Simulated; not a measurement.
# YbGeNi, a composed functional +U: a self-consistent calculation at fixed positions

Program: an electronic-structure code (development build), plane waves with its own PAW datasets. The cell is a known structure type with other elements put in, at an estimated volume. It was generated, and needn't be a real material.

## Input

Lengths are in Å, energies in eV and positions fractional. Keys for the starting density, mixing and convergence are left out.

```yaml
crystal:
  lattice:
    - [0.0, 2.90972677, 2.90972677]
    - [2.90972677, 0.0, 2.90972677]
    - [2.90972677, 2.90972677, 0.0]
  atoms:
    - { symbol: Yb, position: [0.5, 0.5, 0.5] }
    - { symbol: Ge, position: [0.0, 0.0, 0.0] }
    - { symbol: Ni, position: [0.25, 0.25, 0.25] }
kpoints:
  mp_grid: { grid: [5, 5, 5], shift: [0.0, 0.0, 0.0] }
magnetization:
  spin_polarized: false
scf:
  occupations: { method: methfessel_paxton, width: 0.1413 }
hamiltonian:
  pseudopotentials: { kind: paw }
  xc: { exchange: r2scan, correlation: pbesol }
  hubbard:
    projectors: all-electron-ortho-atomic
    sites:
      - { species: Ni, l: d, u: 3.05, j: 0.46 }
      - { species: Yb, l: f, u: 5.02, j: 0.95 }
basis:
  ecutwfc: 500
```

## Result

- Free energy: -23974.2980 eV per cell, -7991.4327 eV per atom (its zero depends on the PAW datasets)
- Energy extrapolated to zero smearing: -23974.2970 eV per cell
- Valence electrons: 56
- k-points at the start of the run: 10
- Spin: not polarised

Electrons near each atom are the smooth valence density's integral over a sphere (radii in Å: Yb 1.40, Ge 1.40, Ni 1.38). The spheres may overlap, only waves up to 11 Å⁻¹ are summed, and the values aren't ionic charges.

| Atom | Electrons |
|---|---|
| Yb 1 | 22.36 |
| Ge 2 | 13.13 |
| Ni 3 | 18.08 |

Eigenvalues of the Hubbard occupation matrices (for one spin):

- Yb 1 4f: 0.98 0.98 0.98 0.98 0.98 0.98 1.00
- Ni 3 3d: 0.90 0.90 0.90 0.90 0.90

Long-wave Fourier components of the smooth valence density, as the integral over the cell of the density times exp(-iG·r), in electrons:

| h k l | d, Å | Re | Im |
|---|---|---|---|
| 0 0 1 | 3.360 | -7.25 | -14.4 |
| 0 1 0 | 3.360 | -7.25 | -14.4 |
| 1 0 0 | 3.360 | -7.25 | -14.4 |
| 1 1 1 | 3.360 | -7.25 | 14.4 |
| 0 1 1 | 2.910 | 12.2 | 0.00 |
| 1 0 1 | 2.910 | 12.2 | 0.00 |
| 1 1 0 | 2.910 | 12.2 | 0.00 |
| 0 1 -1 | 2.058 | 30.5 | 0.00 |
| 1 0 -1 | 2.058 | 30.5 | 0.00 |
| 1 1 2 | 2.058 | 30.5 | 0.00 |
| 1 2 1 | 2.058 | 30.5 | 0.00 |
| 1 -1 0 | 2.058 | 30.5 | 0.00 |
| 2 1 1 | 2.058 | 30.5 | 0.00 |
| 0 1 2 | 1.755 | -3.71 | 9.30 |

This state isn't known to be the ground state. Spin polarisation was switched off, and a magnetic state may lie much lower.
